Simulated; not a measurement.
# CaRh3Be2F8, r2SCAN: a self-consistent calculation at fixed positions

Program: an electronic-structure code (development build), plane waves with its own PAW datasets. The cell is a known structure type with other elements put in, at an estimated volume. It was generated, and needn't be a real material.

## Input

Lengths are in Å, energies in eV and positions fractional. Keys for the starting density, mixing and convergence are left out.

```yaml
crystal:
  lattice:
    - [5.116064, 0.0, 0.0]
    - [-2.558032, 4.430644, 0.0]
    - [0.0, 0.0, 6.659256]
  atoms:
    - { symbol: Ca, position: [0.0, 0.0, 0.0] }
    - { symbol: Rh, position: [0.0, 0.0, 0.5] }
    - { symbol: Rh, position: [0.3333, 0.6667, 0.145] }
    - { symbol: Rh, position: [0.6667, 0.3333, 0.855] }
    - { symbol: Be, position: [0.3333, 0.6667, 0.743] }
    - { symbol: Be, position: [0.6667, 0.3333, 0.257] }
    - { symbol: F, position: [0.3333, 0.6667, 0.542] }
    - { symbol: F, position: [0.6667, 0.3333, 0.458] }
    - { symbol: F, position: [0.188, 0.812, 0.827] }
    - { symbol: F, position: [0.188, 0.376, 0.827] }
    - { symbol: F, position: [0.624, 0.812, 0.827] }
    - { symbol: F, position: [0.812, 0.188, 0.173] }
    - { symbol: F, position: [0.376, 0.188, 0.173] }
    - { symbol: F, position: [0.812, 0.624, 0.173] }
kpoints:
  mp_grid: { grid: [4, 4, 3], shift: [0.0, 0.0, 0.0] }
magnetization:
  spin_polarized: false
scf:
  occupations: { method: gaussian, width: 0.0469 }
  lower_state_search: "off"
hamiltonian:
  pseudopotentials: { kind: paw }
  xc: r2scan
basis:
  ecutwfc: 500
```

## Result

- Free energy: -27728.7881 eV per cell, -1980.6277 eV per atom (its zero depends on the PAW datasets)
- Energy extrapolated to zero smearing: -27728.7726 eV per cell
- Valence electrons: 121
- k-points at the start of the run: 17
- Spin: not polarised

Electrons near each atom are the smooth valence density's integral over a sphere (radii in Å: Ca 1.40, Rh 1.40, Be 1.31, F 0.96). The spheres may overlap, only waves up to 11 Å⁻¹ are summed, and the values aren't ionic charges.

| Atom | Electrons |
|---|---|
| Ca 1 | 9.52 |
| Rh 2 | 15.67 |
| Rh 3 | 15.89 |
| Rh 4 | 15.89 |
| Be 5 | 10.12 |
| Be 6 | 10.12 |
| F 7 | 6.86 |
| F 8 | 6.86 |
| F 9 | 6.90 |
| F 10 | 6.90 |
| F 11 | 6.90 |
| F 12 | 6.90 |
| F 13 | 6.90 |
| F 14 | 6.90 |

Long-wave Fourier components of the smooth valence density, as its integral over the cell times exp(-iG·r), in electrons:

| h k l | d, Å | Re | Im |
|---|---|---|---|
| 0 0 1 | 6.659 | 17.5 | 0.00 |
| 0 1 0 | 4.431 | 0.53 | 0.00 |
| 1 0 0 | 4.431 | 0.53 | 0.00 |
| 1 -1 0 | 4.431 | 0.51 | 0.00 |
| 0 1 1 | 3.689 | -6.49 | 0.00 |
| 0 1 -1 | 3.689 | -7.96 | 0.00 |
| 1 0 1 | 3.689 | -7.96 | 0.00 |
| 1 0 -1 | 3.689 | -6.49 | 0.00 |
| 1 -1 1 | 3.689 | -6.50 | 0.00 |
| 1 -1 -1 | 3.689 | -7.95 | 0.00 |
| 0 0 2 | 3.330 | 1.27 | 0.00 |
| 0 1 2 | 2.662 | 24.2 | 0.00 |
| 0 1 -2 | 2.662 | 1.59 | 0.00 |
| 1 0 2 | 2.662 | 1.59 | 0.00 |

This state isn't known to be the ground state.
